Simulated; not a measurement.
# SnSe4Ag2Zn, a composed functional: a self-consistent calculation at fixed positions

Program: an electronic-structure code (development build), plane waves with its own PAW datasets. The cell is a slab in vacuum. It was generated, and needn't be a real material.

## Input

Lengths are in Å, energies in eV and positions fractional. Keys for the starting density, mixing and convergence are left out.

```yaml
crystal:
  lattice:
    - [6.008591, 0.0, 0.0]
    - [0.038537, 5.843774, 0.0]
    - [0.0, 0.0, 21.43487462]
  atoms:
    - { symbol: Sn, position: [0.890773, 0.951991, 0.60344998] }
    - { symbol: Se, position: [0.685014, 0.686274, 0.40547629] }
    - { symbol: Se, position: [0.656217, 0.17627, 0.52712497] }
    - { symbol: Se, position: [0.188736, 0.193021, 0.39655002] }
    - { symbol: Se, position: [0.175454, 0.70827, 0.52587675] }
    - { symbol: Ag, position: [0.932075, 0.433548, 0.45775379] }
    - { symbol: Ag, position: [0.431965, 0.978474, 0.46110479] }
    - { symbol: Zn, position: [0.422121, 0.414945, 0.60336174] }
kpoints:
  mp_grid: { grid: [3, 3, 1], shift: [0.0, 0.0, 0.0] }
magnetization:
  spin_polarized: false
scf:
  occupations: { method: fermi_dirac }
  lower_state_search: "off"
hamiltonian:
  pseudopotentials: { kind: paw }
  xc: { exchange: r2scan, correlation: pbesol }
efield:
  axis: 3
  dipole_correction: true
basis:
  ecutwfc: 500
```

## Result

- Free energy: -46535.3595 eV per cell, -5816.9199 eV per atom (its zero depends on the PAW datasets)
- Energy extrapolated to zero smearing: -46535.2467 eV per cell
- Valence electrons: 128
- k-points at the start of the run: 5
- Spin: not polarised

Electrons near each atom are the smooth valence density's integral over a sphere (radii in Å: Sn 1.40, Se 1.40, Ag 1.40, Zn 1.40). The spheres may overlap, only waves up to 11 Å⁻¹ are summed, and the values aren't ionic charges.

| Atom | Electrons |
|---|---|
| Sn 1 | 12.07 |
| Se 2 | 14.90 |
| Se 3 | 15.27 |
| Se 4 | 14.95 |
| Se 5 | 14.94 |
| Ag 6 | 18.17 |
| Ag 7 | 18.31 |
| Zn 8 | 10.84 |

Long-wave Fourier components of the smooth valence density, as its integral over the cell times exp(-iG·r), in electrons:

| h k l | d, Å | Re | Im |
|---|---|---|---|
| 0 0 1 | 21.435 | -114 | -7.28 |
| 0 0 2 | 10.717 | 77.6 | 13.2 |
| 0 0 3 | 7.145 | -33.9 | -16.5 |
| 1 0 0 | 6.008 | -2.06 | 1.42 |
| 0 1 0 | 5.844 | 5.43 | -5.63 |
| 1 0 1 | 5.785 | 0.27 | -2.14 |
| 1 0 -1 | 5.785 | 4.15 | -0.44 |
| 0 1 1 | 5.638 | -5.73 | 6.37 |
| 0 1 -1 | 5.638 | -3.96 | 2.79 |
| 0 0 4 | 5.359 | -1.51 | 16.4 |
| 1 0 2 | 5.241 | -0.07 | 2.31 |
| 1 0 -2 | 5.241 | -4.85 | -0.56 |
| 0 1 2 | 5.131 | 4.79 | -4.95 |
| 0 1 -2 | 5.131 | 2.23 | 0.98 |

This state isn't known to be the ground state.
